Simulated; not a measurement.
# Y2Ga8Ti4, PBE: a self-consistent calculation at fixed positions

Program: an electronic-structure code (development build), plane waves with its own PAW datasets. The cell is strained, with displaced atoms. It was generated, and needn't be a real material.

## Input

Lengths are in Å, energies in eV and positions fractional. Keys for the starting density, mixing and convergence are left out.

```yaml
crystal:
  lattice:
    - [-0.243357, 6.682756, 5.838783]
    - [3.39935, -3.209395, 2.60893]
    - [3.280121, 3.028102, -2.684891]
  atoms:
    - { symbol: "Y", position: [0.974641, 0.027842, 0.037224] }
    - { symbol: "Y", position: [0.509274, 0.500892, 0.457352] }
    - { symbol: Ga, position: [0.148475, 0.1486, 0.497068] }
    - { symbol: Ga, position: [0.668939, 0.634896, 0.937772] }
    - { symbol: Ga, position: [0.137809, 0.551145, 0.845008] }
    - { symbol: Ga, position: [0.666032, 0.080714, 0.326325] }
    - { symbol: Ga, position: [0.340467, 0.37342, 0.013117] }
    - { symbol: Ga, position: [0.842937, 0.847653, 0.483516] }
    - { symbol: Ga, position: [0.351804, 0.935797, 0.640151] }
    - { symbol: Ga, position: [0.866051, 0.478834, 0.132127] }
    - { symbol: Ti, position: [0.389895, 0.848194, 0.074089] }
    - { symbol: Ti, position: [0.899129, 0.394232, 0.614389] }
    - { symbol: Ti, position: [0.099473, 0.643049, 0.382283] }
    - { symbol: Ti, position: [0.649384, 0.139807, 0.824937] }
kpoints:
  mp_grid: { grid: [2, 4, 4], shift: [0.0, 0.5, 0.0] }
magnetization:
  spin_polarized: false
scf:
  occupations: { method: fermi_dirac }
  lower_state_search: "off"
hamiltonian:
  pseudopotentials: { kind: paw }
  xc: pbe
basis:
  ecutwfc: 420
```

## Result

- Free energy: -47964.7653 eV per cell, -3426.0547 eV per atom (its zero depends on the PAW datasets)
- Energy extrapolated to zero smearing: -47964.5665 eV per cell
- Valence electrons: 174
- k-points at the start of the run: 16
- Spin: not polarised

Electrons near each atom are the smooth valence density's integral over a sphere (radii in Å: Y 1.40, Ga 1.40, Ti 1.40). The spheres may overlap, only waves up to 11 Å⁻¹ are summed, and the values aren't ionic charges.

| Atom | Electrons |
|---|---|
| Y 1 | 9.08 |
| Y 2 | 8.96 |
| Ga 3 | 12.27 |
| Ga 4 | 12.29 |
| Ga 5 | 12.44 |
| Ga 6 | 12.36 |
| Ga 7 | 12.23 |
| Ga 8 | 12.43 |
| Ga 9 | 12.28 |
| Ga 10 | 12.60 |
| Ti 11 | 10.90 |
| Ti 12 | 11.20 |
| Ti 13 | 11.14 |
| Ti 14 | 10.96 |

Long-wave Fourier components of the smooth valence density, as its integral over the cell times exp(-iG·r), in electrons:

| h k l | d, Å | Re | Im |
|---|---|---|---|
| 1 0 0 | 8.767 | 6.92 | 5.47 |
| 0 1 0 | 5.198 | -5.89 | 2.29 |
| 0 0 1 | 5.097 | -0.62 | 1.85 |
| 1 -1 0 | 4.762 | -15.8 | 1.84 |
| 1 0 1 | 4.512 | -5.62 | -3.47 |
| 2 0 0 | 4.383 | -9.59 | 3.05 |
| 1 0 -1 | 4.308 | -21.1 | 3.56 |
| 1 1 0 | 4.228 | -10.9 | 0.91 |
| 0 1 -1 | 4.045 | -21.7 | 3.39 |
| 1 -1 1 | 3.898 | -1.06 | -0.70 |
| 2 -1 0 | 3.599 | 0.62 | -1.27 |
| 1 1 -1 | 3.482 | -7.08 | 2.92 |
| 2 0 1 | 3.415 | 1.96 | 1.18 |
| 0 1 1 | 3.335 | -16.6 | -0.44 |

This state isn't known to be the ground state.
